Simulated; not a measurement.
# Ca2Si4O10, BLYP: a self-consistent calculation at fixed positions

Program: an electronic-structure code (development build), plane waves with its own PAW datasets. The cell is a crystal's, with a point defect. It was generated, and needn't be a real material.

## Input

Lengths are in Å, energies in eV and positions fractional. Keys for the starting density, mixing and convergence are left out.

```yaml
crystal:
  lattice:
    - [-6.525983, 0.040797, -0.013679]
    - [-1.212338, -4.207202, 2.911763]
    - [-1.264663, 4.235602, 2.930245]
  atoms:
    - { symbol: Ca, position: [0.750249, 0.825431, 0.671968] }
    - { symbol: Ca, position: [0.253171, 0.162487, 0.33189] }
    - { symbol: Si, position: [0.50114, 0.499587, 0.994086] }
    - { symbol: Si, position: [0.994194, 0.498034, 0.007895] }
    - { symbol: O, position: [0.250444, 0.815617, 0.690985] }
    - { symbol: Si, position: [0.755042, 0.192569, 0.30834] }
    - { symbol: Si, position: [0.245998, 0.445989, 0.0613] }
    - { symbol: O, position: [0.744083, 0.555979, 0.944182] }
    - { symbol: O, position: [0.08647, 0.129007, 0.771284] }
    - { symbol: O, position: [0.420413, 0.732198, 0.365192] }
    - { symbol: O, position: [0.919618, 0.866479, 0.236843] }
    - { symbol: O, position: [0.597808, 0.257085, 0.621677] }
    - { symbol: O, position: [0.599403, 0.204761, 0.1067] }
    - { symbol: O, position: [0.897028, 0.394214, 0.301339] }
    - { symbol: O, position: [0.405245, 0.785574, 0.896439] }
    - { symbol: O, position: [0.107574, 0.599824, 0.703911] }
kpoints:
  mp_grid: { grid: [3, 4, 4], shift: [0.5, 0.0, 0.5] }
magnetization:
  spin_polarized: false
scf:
  occupations: { method: fermi_dirac }
  lower_state_search: "off"
hamiltonian:
  pseudopotentials: { kind: paw }
  xc: blyp
basis:
  ecutwfc: 420
```

## Result

- Free energy: -11884.5567 eV per cell, -742.7848 eV per atom (its zero depends on the PAW datasets)
- Energy extrapolated to zero smearing: -11884.4619 eV per cell
- Valence electrons: 96
- k-points at the start of the run: 24
- Spin: not polarised

Electrons near each atom are the smooth valence density's integral over a sphere (radii in Å: Ca 1.40, Si 1.40, O 0.95). The spheres may overlap, only waves up to 11 Å⁻¹ are summed, and the values aren't ionic charges.

| Atom | Electrons |
|---|---|
| Ca 1 | 8.65 |
| Ca 2 | 8.81 |
| Si 3 | 6.56 |
| Si 4 | 6.19 |
| O 5 | 5.44 |
| Si 6 | 7.29 |
| Si 7 | 4.75 |
| O 8 | 5.99 |
| O 9 | 5.66 |
| O 10 | 5.64 |
| O 11 | 5.88 |
| O 12 | 5.92 |
| O 13 | 5.94 |
| O 14 | 6.02 |
| O 15 | 5.75 |
| O 16 | 5.68 |

Long-wave Fourier components of the smooth valence density, as its integral over the cell times exp(-iG·r), in electrons:

| h k l | d, Å | Re | Im |
|---|---|---|---|
| 1 0 0 | 6.013 | -0.43 | 0.52 |
| 0 0 1 | 4.817 | 1.04 | 3.21 |
| 0 1 0 | 4.797 | -1.23 | 3.80 |
| 1 0 1 | 4.551 | -0.22 | 3.48 |
| 1 1 0 | 4.499 | 0.66 | -4.72 |
| 0 1 -1 | 4.221 | 5.71 | 0.58 |
| 1 -1 1 | 3.471 | -1.81 | -3.65 |
| 1 1 -1 | 3.439 | 1.75 | -4.64 |
| 1 -1 0 | 3.282 | -4.20 | -3.98 |
| 1 0 -1 | 3.275 | -4.24 | 3.55 |
| 1 1 1 | 3.155 | 0.40 | -0.19 |
| 2 0 1 | 3.032 | 20.7 | -5.69 |
| 2 0 0 | 3.007 | -6.36 | -0.78 |
| 2 1 0 | 3.006 | -18.9 | -3.14 |

This state isn't known to be the ground state.
